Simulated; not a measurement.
# MgK2H4, PBE: a self-consistent calculation at fixed positions

Program: an electronic-structure code (development build), plane waves with its own PAW datasets. The cell is strained, with displaced atoms. It was generated, and needn't be a real material.

## Input

Lengths are in Å, energies in eV and positions fractional. Keys for the starting density, mixing and convergence are left out.

```yaml
crystal:
  lattice:
    - [0.045354, 3.988018, 0.00183]
    - [3.76004, 0.045354, 0.077419]
    - [1.772337, 2.013604, -6.6698]
  atoms:
    - { symbol: Mg, position: [0.004231, 0.983956, 0.011709] }
    - { symbol: K, position: [0.292432, 0.334902, 0.267614] }
    - { symbol: K, position: [0.690088, 0.644526, 0.68224] }
    - { symbol: H, position: [0.138193, 0.157161, 0.708453] }
    - { symbol: H, position: [0.904177, 0.87565, 0.313895] }
    - { symbol: H, position: [0.483765, 0.020344, 0.994785] }
    - { symbol: H, position: [0.066656, 0.552044, 0.99101] }
kpoints:
  mp_grid: { grid: [5, 5, 3], shift: [0.5, 0.0, 0.5] }
magnetization:
  spin_polarized: false
scf:
  occupations: { method: fermi_dirac }
  lower_state_search: "off"
hamiltonian:
  pseudopotentials: { kind: paw }
  xc: pbe
basis:
  ecutwfc: 420
```

## Result

- Free energy: -5063.7571 eV per cell, -723.3939 eV per atom (its zero depends on the PAW datasets)
- Energy extrapolated to zero smearing: -5063.7571 eV per cell
- Valence electrons: 32
- k-points at the start of the run: 38
- Spin: not polarised

Electrons near each atom are the smooth valence density's integral over a sphere (radii in Å: Mg 1.40, K 1.40, H 0.66). The spheres may overlap, only waves up to 11 Å⁻¹ are summed, and the values aren't ionic charges.

| Atom | Electrons |
|---|---|
| Mg 1 | 9.17 |
| K 2 | 7.94 |
| K 3 | 7.87 |
| H 4 | 0.64 |
| H 5 | 0.66 |
| H 6 | 0.68 |
| H 7 | 0.71 |

Long-wave Fourier components of the smooth valence density, as its integral over the cell times exp(-iG·r), in electrons:

| h k l | d, Å | Re | Im |
|---|---|---|---|
| 0 0 1 | 6.705 | 6.38 | -1.14 |
| 1 0 0 | 3.822 | 5.29 | -1.11 |
| 1 0 1 | 3.822 | -1.43 | -3.52 |
| 0 1 0 | 3.656 | 2.21 | 0.42 |
| 0 1 1 | 3.581 | 1.23 | -1.44 |
| 0 0 2 | 3.353 | -1.46 | -3.73 |
| 1 0 -1 | 2.976 | 15.5 | -1.04 |
| 1 0 2 | 2.975 | 12.4 | 1.57 |
| 0 1 -1 | 2.934 | 14.7 | 0.60 |
| 0 1 2 | 2.821 | 13.4 | 3.38 |
| 1 1 1 | 2.767 | 15.3 | 2.43 |
| 1 -1 0 | 2.703 | 15.5 | -1.13 |
| 1 1 0 | 2.585 | 0.00 | 0.42 |
| 1 -1 1 | 2.532 | 4.41 | -1.43 |

This state isn't known to be the ground state.
